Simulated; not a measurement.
# Li2SnZn, r2SCAN: a self-consistent calculation at fixed positions

Program: an electronic-structure code (development build), plane waves with its own PAW datasets. The cell is strained, with displaced atoms. It was generated, and needn't be a real material.

## Input

Lengths are in Å, energies in eV and positions fractional. Keys for the starting density, mixing and convergence are left out.

```yaml
crystal:
  lattice:
    - [0.04407, 3.309144, 3.337911]
    - [3.409762, -0.02044, 3.402421]
    - [3.317387, 3.28128, 0.071934]
  atoms:
    - { symbol: Li, position: [0.250048, 0.222512, 0.22929] }
    - { symbol: Li, position: [0.654427, 0.7283, 0.788105] }
    - { symbol: Sn, position: [0.986334, 0.05693, 0.987727] }
    - { symbol: Zn, position: [0.524467, 0.524189, 0.487191] }
kpoints:
  mp_grid: { grid: [5, 5, 5], shift: [0.5, 0.0, 0.0] }
magnetization:
  spin_polarized: false
scf:
  occupations: { method: gaussian, width: 0.0258 }
  lower_state_search: "off"
hamiltonian:
  pseudopotentials: { kind: paw }
  xc: r2scan
basis:
  ecutwfc: 500
```

## Result

- Free energy: -9775.0589 eV per cell, -2443.7647 eV per atom (its zero depends on the PAW datasets)
- Energy extrapolated to zero smearing: -9775.0582 eV per cell
- Valence electrons: 32
- k-points at the start of the run: 63
- Spin: not polarised

Electrons near each atom are the smooth valence density's integral over a sphere (radii in Å: Li 1.40, Sn 1.40, Zn 1.40). The spheres may overlap, only waves up to 11 Å⁻¹ are summed, and the values aren't ionic charges.

| Atom | Electrons |
|---|---|
| Li 1 | 2.78 |
| Li 2 | 2.86 |
| Sn 3 | 12.25 |
| Zn 4 | 11.02 |

Long-wave Fourier components of the smooth valence density, as its integral over the cell times exp(-iG·r), in electrons:

| h k l | d, Å | Re | Im |
|---|---|---|---|
| 0 1 0 | 3.909 | -0.05 | -2.01 |
| 1 1 1 | 3.877 | 0.82 | 0.40 |
| 1 0 0 | 3.810 | -0.85 | 1.91 |
| 0 0 1 | 3.768 | 1.09 | -0.05 |
| 0 1 1 | 3.339 | 13.6 | -3.51 |
| 1 1 0 | 3.332 | 13.7 | -6.79 |
| 1 0 1 | 3.305 | 13.8 | -0.18 |
| 1 2 1 | 2.408 | 15.1 | -4.42 |
| 1 -1 0 | 2.366 | 16.0 | 3.12 |
| 2 1 1 | 2.350 | 15.2 | -1.48 |
| 0 1 -1 | 2.343 | 15.8 | -3.68 |
| 1 1 2 | 2.332 | 16.3 | -0.71 |
| 1 0 -1 | 2.312 | 15.7 | -0.64 |
| 0 2 1 | 2.042 | -2.72 | -1.88 |

This state isn't known to be the ground state.
